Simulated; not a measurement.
# GdS2Rb, HSE06: a self-consistent calculation at fixed positions

Program: an electronic-structure code (development build), plane waves with its own PAW datasets. The cell is strained, with displaced atoms. It was generated, and needn't be a real material.

## Input

Lengths are in Å, energies in eV and positions fractional. Keys for the starting density, mixing and convergence are left out.

```yaml
crystal:
  lattice:
    - [2.251551, 3.546081, 0.047329]
    - [-2.12163, 3.471071, 0.003871]
    - [-2.084225, 1.186918, 7.708229]
  atoms:
    - { symbol: Gd, position: [0.492759, 0.002139, 0.495018], spin: 7.0 }
    - { symbol: S, position: [0.237473, 0.523518, 0.686696] }
    - { symbol: S, position: [0.759708, 0.464489, 0.31318] }
    - { symbol: Rb, position: [0.003994, 0.015939, 0.999749] }
kpoints:
  mp_grid: { grid: [3, 3, 1], shift: [0, 0, 0] }
magnetization:
  spin_polarized: true
scf:
  occupations: { method: fermi_dirac }
hamiltonian:
  pseudopotentials: { kind: paw }
  xc: hse06
basis:
  ecutwfc: 420
```

## Result

The hybrid ran on the mesh above. Its free energy and density were then corrected to a 5×5×3 mesh, by adding the change that a PBE run showed between the two meshes.

- Free energy: -14417.6946 eV per cell, -3604.4236 eV per atom (its zero depends on the PAW datasets)
- Valence electrons: 39
- k-points at the start of the run: 5
- Spin: collinear
- Total spin moment of the cell: about 7.0 μB

Electrons near each atom are the smooth valence density's integral over a sphere (radii in Å: Gd 1.40, S 1.32, Rb 1.40). The spheres may overlap, only waves up to 11 Å⁻¹ are summed, and the values aren't ionic charges. The spin moments are the program's own, from other spheres that don't overlap.

| Atom | Electrons | Spin moment, μB |
|---|---|---|
| Gd 1 | 15.55 | 6.98 |
| S 2 | 5.38 | -0.03 |
| S 3 | 5.40 | -0.03 |
| Rb 4 | 7.47 | 0.00 |

Long-wave Fourier components of the smooth valence density, as its integral over the cell times exp(-iG·r), in electrons:

| h k l | d, Å | Re | Im |
|---|---|---|---|
| 0 0 1 | 7.720 | -12.6 | -0.48 |
| 0 0 2 | 3.860 | 12.4 | 0.78 |
| 1 0 0 | 3.735 | -6.30 | -0.68 |
| 0 1 1 | 3.602 | -5.20 | -0.65 |
| 1 0 -1 | 3.559 | 10.2 | -0.02 |
| 0 1 0 | 3.492 | 9.83 | -0.91 |
| 1 1 0 | 3.460 | -5.78 | -0.95 |
| 1 1 1 | 3.369 | 9.83 | -0.17 |
| 1 0 1 | 3.195 | 20.8 | 0.78 |
| 0 1 2 | 3.075 | 19.5 | 0.28 |
| 1 1 -1 | 2.981 | 19.0 | -0.30 |
| 1 0 -2 | 2.889 | -2.72 | 0.08 |
| 0 1 -1 | 2.881 | -3.32 | 0.15 |
| 1 1 2 | 2.815 | -3.01 | -1.26 |

This state isn't known to be the ground state.
